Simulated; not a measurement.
# F2Cu2Ga6Al, r2SCAN: a self-consistent calculation at fixed positions

Program: an electronic-structure code (development build), plane waves with its own PAW datasets. The cell is a crystal's, with a point defect. It was generated, and needn't be a real material.

## Input

Lengths are in Å, energies in eV and positions fractional. Keys for the starting density, mixing and convergence are left out.

```yaml
crystal:
  lattice:
    - [-2.017307, 2.018593, 4.944986]
    - [4.038405, 0.000361, 0.001397]
    - [0.000722, 8.08457, -0.003857]
  atoms:
    - { symbol: F, position: [0.269966, 0.150248, 0.935073] }
    - { symbol: F, position: [0.272877, 0.142983, 0.423091] }
    - { symbol: Cu, position: [0.051857, 0.527955, 0.237604] }
    - { symbol: Cu, position: [0.04616, 0.503703, 0.744521] }
    - { symbol: Ga, position: [0.777846, 0.38719, 0.550266] }
    - { symbol: Ga, position: [0.759568, 0.380707, 0.047207] }
    - { symbol: Ga, position: [0.759418, 0.884568, 0.308151] }
    - { symbol: Ga, position: [0.772897, 0.897013, 0.817507] }
    - { symbol: Ga, position: [0.510743, 0.75063, 0.627417] }
    - { symbol: Ga, position: [0.495747, 0.760901, 0.124327] }
    - { symbol: Al, position: [0.341936, 0.710162, 0.415654] }
kpoints:
  mp_grid: { grid: [4, 5, 3], shift: [0.5, 0.5, 0.5] }
magnetization:
  spin_polarized: false
scf:
  occupations: { method: fermi_dirac }
  lower_state_search: "off"
hamiltonian:
  pseudopotentials: { kind: paw }
  xc: r2scan
total_charge: -1
basis:
  ecutwfc: 500
```

## Result

- Free energy: -38149.0846 eV per cell, -3468.0986 eV per atom (its zero depends on the PAW datasets)
- Energy extrapolated to zero smearing: -38149.0400 eV per cell
- Valence electrons: 134
- k-points at the start of the run: 30
- Spin: not polarised

Electrons near each atom are the smooth valence density's integral over a sphere (radii in Å: F 0.96, Cu 1.40, Ga 1.40, Al 1.40). The spheres may overlap, only waves up to 11 Å⁻¹ are summed, and the values aren't ionic charges.

| Atom | Electrons |
|---|---|
| F 1 | 6.64 |
| F 2 | 6.77 |
| Cu 3 | 18.84 |
| Cu 4 | 18.87 |
| Ga 5 | 12.24 |
| Ga 6 | 12.23 |
| Ga 7 | 12.54 |
| Ga 8 | 12.21 |
| Ga 9 | 12.64 |
| Ga 10 | 12.78 |
| Al 11 | 3.21 |

Long-wave Fourier components of the smooth valence density, as its integral over the cell times exp(-iG·r), in electrons:

| h k l | d, Å | Re | Im |
|---|---|---|---|
| 0 0 1 | 7.487 | -0.01 | -1.44 |
| 1 0 1 | 5.108 | -1.61 | 2.55 |
| 1 0 0 | 4.947 | 12.5 | 20.0 |
| 0 0 2 | 3.743 | -21.3 | -10.8 |
| 1 0 2 | 3.741 | -23.9 | 19.1 |
| 0 1 0 | 3.740 | -23.1 | 14.1 |
| 1 -1 0 | 3.738 | -24.2 | 19.9 |
| 1 0 -1 | 3.556 | 1.95 | -1.53 |
| 0 1 1 | 3.554 | 4.10 | -2.00 |
| 1 -1 1 | 3.553 | -1.67 | 0.54 |
| 0 1 -1 | 3.170 | -2.26 | -0.01 |
| 1 -1 -1 | 3.168 | 1.64 | -1.58 |
| 0 1 2 | 2.857 | 21.5 | -0.96 |
| 1 -1 2 | 2.857 | 21.0 | -3.46 |

This state isn't known to be the ground state.
